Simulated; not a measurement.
# Cu2Sb2Mg2, BLYP +U: a self-consistent calculation at fixed positions

Program: an electronic-structure code (development build), plane waves with its own PAW datasets. The cell is a known structure type with other elements put in, then strained and with its atoms displaced. It was generated, and needn't be a real material.

## Input

Lengths are in Å, energies in eV and positions fractional. Keys for the starting density, mixing and convergence are left out.

```yaml
crystal:
  lattice:
    - [4.265312, 0.007131, 0.014023]
    - [0.007131, 4.192486, 0.025939]
    - [0.022085, 0.040851, 6.470054]
  atoms:
    - { symbol: Cu, position: [0.004957, 0.022779, 0.983794] }
    - { symbol: Cu, position: [0.528457, 0.504815, 0.009504] }
    - { symbol: Sb, position: [0.502164, 0.000824, 0.664139] }
    - { symbol: Sb, position: [0.993823, 0.510954, 0.332086] }
    - { symbol: Mg, position: [0.522338, 0.005308, 0.256284] }
    - { symbol: Mg, position: [0.021909, 0.521379, 0.752987] }
kpoints:
  mp_grid: { grid: [4, 4, 3], shift: [0.0, 0.0, 0.5] }
magnetization:
  spin_polarized: false
scf:
  occupations: { method: fermi_dirac }
  lower_state_search: "off"
hamiltonian:
  pseudopotentials: { kind: paw }
  xc: blyp
  hubbard:
    projectors: all-electron-ortho-atomic
    sites: [{ species: Cu, l: d, u_eff: 6.99 }]
basis:
  ecutwfc: 420
```

## Result

- Free energy: -30123.3125 eV per cell, -5020.5521 eV per atom (its zero depends on the PAW datasets)
- Energy extrapolated to zero smearing: -30123.2759 eV per cell
- Valence electrons: 88
- k-points at the start of the run: 26
- Spin: not polarised

Electrons near each atom are the smooth valence density's integral over a sphere (radii in Å: Cu 1.40, Sb 1.40, Mg 1.40). The spheres may overlap, only waves up to 11 Å⁻¹ are summed, and the values aren't ionic charges.

| Atom | Electrons |
|---|---|
| Cu 1 | 18.49 |
| Cu 2 | 18.49 |
| Sb 3 | 13.20 |
| Sb 4 | 13.18 |
| Mg 5 | 9.10 |
| Mg 6 | 9.13 |

Eigenvalues of the Hubbard occupation matrices (for one spin):

- Cu 1 3d: 0.99 0.99 0.99 0.99 0.99
- Cu 2 3d: 0.99 0.99 0.99 0.99 0.99

Long-wave Fourier components of the smooth valence density, as the integral over the cell of the density times exp(-iG·r), in electrons:

| h k l | d, Å | Re | Im |
|---|---|---|---|
| 0 0 1 | 6.470 | 22.1 | 0.60 |
| 1 0 0 | 4.265 | 0.25 | 3.05 |
| 0 1 0 | 4.192 | -0.07 | -0.33 |
| 1 0 1 | 3.572 | 3.41 | 2.03 |
| 1 0 -1 | 3.550 | -1.71 | 1.90 |
| 0 1 1 | 3.538 | -1.24 | 2.80 |
| 0 1 -1 | 3.498 | -0.50 | -6.81 |
| 0 0 2 | 3.235 | 5.84 | 1.90 |
| 1 1 0 | 2.995 | -2.83 | -2.01 |
| 1 -1 0 | 2.985 | -2.80 | -0.62 |
| 1 1 1 | 2.732 | 35.3 | -4.70 |
| 1 -1 -1 | 2.715 | 36.3 | -0.74 |
| 1 -1 1 | 2.706 | 35.4 | 0.45 |
| 1 1 -1 | 2.704 | 36.0 | -6.32 |

This state isn't known to be the ground state.
